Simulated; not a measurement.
# Ni4Dy4Si4, r2SCAN +U: a self-consistent calculation at fixed positions

Program: an electronic-structure code (development build), plane waves with its own PAW datasets. The cell is a known structure type with other elements put in, then strained and with its atoms displaced. It was generated, and needn't be a real material.

## Input

Lengths are in Å, energies in eV and positions fractional. Keys for the starting density, mixing and convergence are left out.

```yaml
crystal:
  lattice:
    - [6.759135, 0.044853, 0.021467]
    - [0.027589, 4.084398, -0.01749]
    - [0.023425, -0.031028, 7.218941]
  atoms:
    - { symbol: Ni, position: [0.148311, 0.243139, 0.061637] }
    - { symbol: Ni, position: [0.341331, 0.750485, 0.566092] }
    - { symbol: Ni, position: [0.65738, 0.2484, 0.439581] }
    - { symbol: Ni, position: [0.833047, 0.754232, 0.929054] }
    - { symbol: Dy, position: [0.016109, 0.249108, 0.684416] }
    - { symbol: Dy, position: [0.497031, 0.756669, 0.188343] }
    - { symbol: Dy, position: [0.497769, 0.254534, 0.818948] }
    - { symbol: Dy, position: [0.99725, 0.747355, 0.313541] }
    - { symbol: Si, position: [0.26613, 0.255514, 0.366909] }
    - { symbol: Si, position: [0.233958, 0.763535, 0.873222] }
    - { symbol: Si, position: [0.766337, 0.250934, 0.132703] }
    - { symbol: Si, position: [0.736502, 0.755284, 0.638079] }
kpoints:
  mp_grid: { grid: [3, 5, 3], shift: [0.5, 0.5, 0.0] }
magnetization:
  spin_polarized: false
scf:
  occupations: { method: fermi_dirac }
hamiltonian:
  pseudopotentials: { kind: paw }
  xc: r2scan
  hubbard:
    projectors: all-electron-ortho-atomic
    sites: [{ species: Ni, l: d, u: 6.38, j: 0.92 }]
basis:
  ecutwfc: 500
```

## Result

- Free energy: -68387.9927 eV per cell, -5698.9994 eV per atom (its zero depends on the PAW datasets)
- Energy extrapolated to zero smearing: -68387.4634 eV per cell
- Valence electrons: 168
- k-points at the start of the run: 23
- Spin: not polarised

Electrons near each atom are the smooth valence density's integral over a sphere (radii in Å: Ni 1.38, Dy 1.40, Si 1.40). The spheres may overlap, only waves up to 11 Å⁻¹ are summed, and the values aren't ionic charges.

| Atom | Electrons |
|---|---|
| Ni 1 | 17.90 |
| Ni 2 | 17.87 |
| Ni 3 | 17.85 |
| Ni 4 | 17.93 |
| Dy 5 | 17.99 |
| Dy 6 | 18.00 |
| Dy 7 | 17.99 |
| Dy 8 | 17.99 |
| Si 9 | 3.58 |
| Si 10 | 3.60 |
| Si 11 | 3.58 |
| Si 12 | 3.59 |

Eigenvalues of the Hubbard occupation matrices (for one spin):

- Ni 1 3d: 0.88 0.89 0.90 0.91 0.93
- Ni 2 3d: 0.88 0.89 0.91 0.91 0.93
- Ni 3 3d: 0.88 0.88 0.91 0.91 0.93
- Ni 4 3d: 0.88 0.89 0.91 0.92 0.93

Long-wave Fourier components of the smooth valence density, as its integral over the cell times exp(-iG·r), in electrons:

| h k l | d, Å | Re | Im |
|---|---|---|---|
| 0 0 1 | 7.219 | 0.07 | 1.04 |
| 1 0 0 | 6.759 | 0.00 | -1.07 |
| 1 0 1 | 4.950 | 8.27 | 0.58 |
| 1 0 -1 | 4.918 | 6.05 | 1.10 |
| 0 1 0 | 4.084 | 1.49 | -0.01 |
| 0 0 2 | 3.609 | 1.15 | 1.13 |
| 0 1 -1 | 3.568 | -22.3 | 0.05 |
| 0 1 1 | 3.542 | 24.2 | -1.00 |
| 1 1 0 | 3.516 | -1.36 | -1.41 |
| 1 -1 0 | 3.475 | 1.62 | 1.12 |
| 2 0 0 | 3.379 | 25.2 | -2.79 |
| 1 0 2 | 3.192 | -30.8 | -0.14 |
| 1 0 -2 | 3.175 | 29.8 | 2.12 |
| 1 1 -1 | 3.166 | -38.3 | -0.39 |

This state isn't known to be the ground state.
